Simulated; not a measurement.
# Sr2O4Br2Sb2, r2SCAN: a self-consistent calculation at fixed positions

Program: an electronic-structure code (development build), plane waves with its own PAW datasets. The cell is a known structure type with other elements put in, then strained and with its atoms displaced. It was generated, and needn't be a real material.

## Input

Lengths are in Å, energies in eV and positions fractional. Keys for the starting density, mixing and convergence are left out.

```yaml
crystal:
  lattice:
    - [5.746318, 0.116624, -0.007122]
    - [2.745618, -6.413414, 0.070562]
    - [0.006714, 0.063896, -5.573602]
  atoms:
    - { symbol: Sr, position: [0.897396, 0.23014, 0.73497] }
    - { symbol: Sr, position: [0.151038, 0.722361, 0.265004] }
    - { symbol: O, position: [0.293617, 0.968068, 0.023544] }
    - { symbol: O, position: [0.714417, 0.984977, 0.512957] }
    - { symbol: O, position: [0.682662, 0.035574, 0.964951] }
    - { symbol: O, position: [0.291742, 0.007659, 0.475647] }
    - { symbol: Br, position: [0.226132, 0.527006, 0.772168] }
    - { symbol: Br, position: [0.737118, 0.507354, 0.265495] }
    - { symbol: Sb, position: [0.550274, 0.875223, 0.746223] }
    - { symbol: Sb, position: [0.424258, 0.115557, 0.262564] }
kpoints:
  mp_grid: { grid: [4, 3, 3], shift: [0.0, 0.5, 0.5] }
magnetization:
  spin_polarized: false
scf:
  occupations: { method: methfessel_paxton, width: 0.2293 }
  lower_state_search: "off"
hamiltonian:
  pseudopotentials: { kind: paw }
  xc: r2scan
basis:
  ecutwfc: 500
```

## Result

- Free energy: -27977.6710 eV per cell, -2797.7671 eV per atom (its zero depends on the PAW datasets)
- Energy extrapolated to zero smearing: -27977.6710 eV per cell
- Valence electrons: 88
- k-points at the start of the run: 19
- Spin: not polarised

Electrons near each atom are the smooth valence density's integral over a sphere (radii in Å: Sr 1.40, O 0.95, Br 1.40, Sb 1.40). The spheres may overlap, only waves up to 11 Å⁻¹ are summed, and the values aren't ionic charges.

| Atom | Electrons |
|---|---|
| Sr 1 | 7.96 |
| Sr 2 | 7.97 |
| O 3 | 5.80 |
| O 4 | 5.80 |
| O 5 | 5.76 |
| O 6 | 5.97 |
| Br 7 | 6.16 |
| Br 8 | 6.15 |
| Sb 9 | 13.58 |
| Sb 10 | 13.94 |

Long-wave Fourier components of the smooth valence density, as its integral over the cell times exp(-iG·r), in electrons:

| h k l | d, Å | Re | Im |
|---|---|---|---|
| 0 1 0 | 6.466 | 29.3 | 1.89 |
| 0 0 1 | 5.572 | -2.51 | -0.01 |
| 1 0 0 | 5.328 | -18.4 | -3.48 |
| 1 1 0 | 5.173 | -16.9 | -2.47 |
| 0 1 -1 | 4.270 | 1.70 | -1.44 |
| 0 1 1 | 4.174 | -4.22 | 1.65 |
| 1 0 1 | 3.873 | -11.9 | 0.41 |
| 1 0 -1 | 3.830 | 10.5 | -2.40 |
| 1 1 -1 | 3.805 | -2.52 | 0.08 |
| 1 1 1 | 3.777 | 6.60 | 1.33 |
| 1 -1 0 | 3.516 | -22.9 | 1.47 |
| 1 2 0 | 3.383 | -19.0 | -2.19 |
| 0 2 0 | 3.233 | 15.6 | -4.11 |
| 1 -1 1 | 3.000 | -32.7 | -0.09 |

This state isn't known to be the ground state.
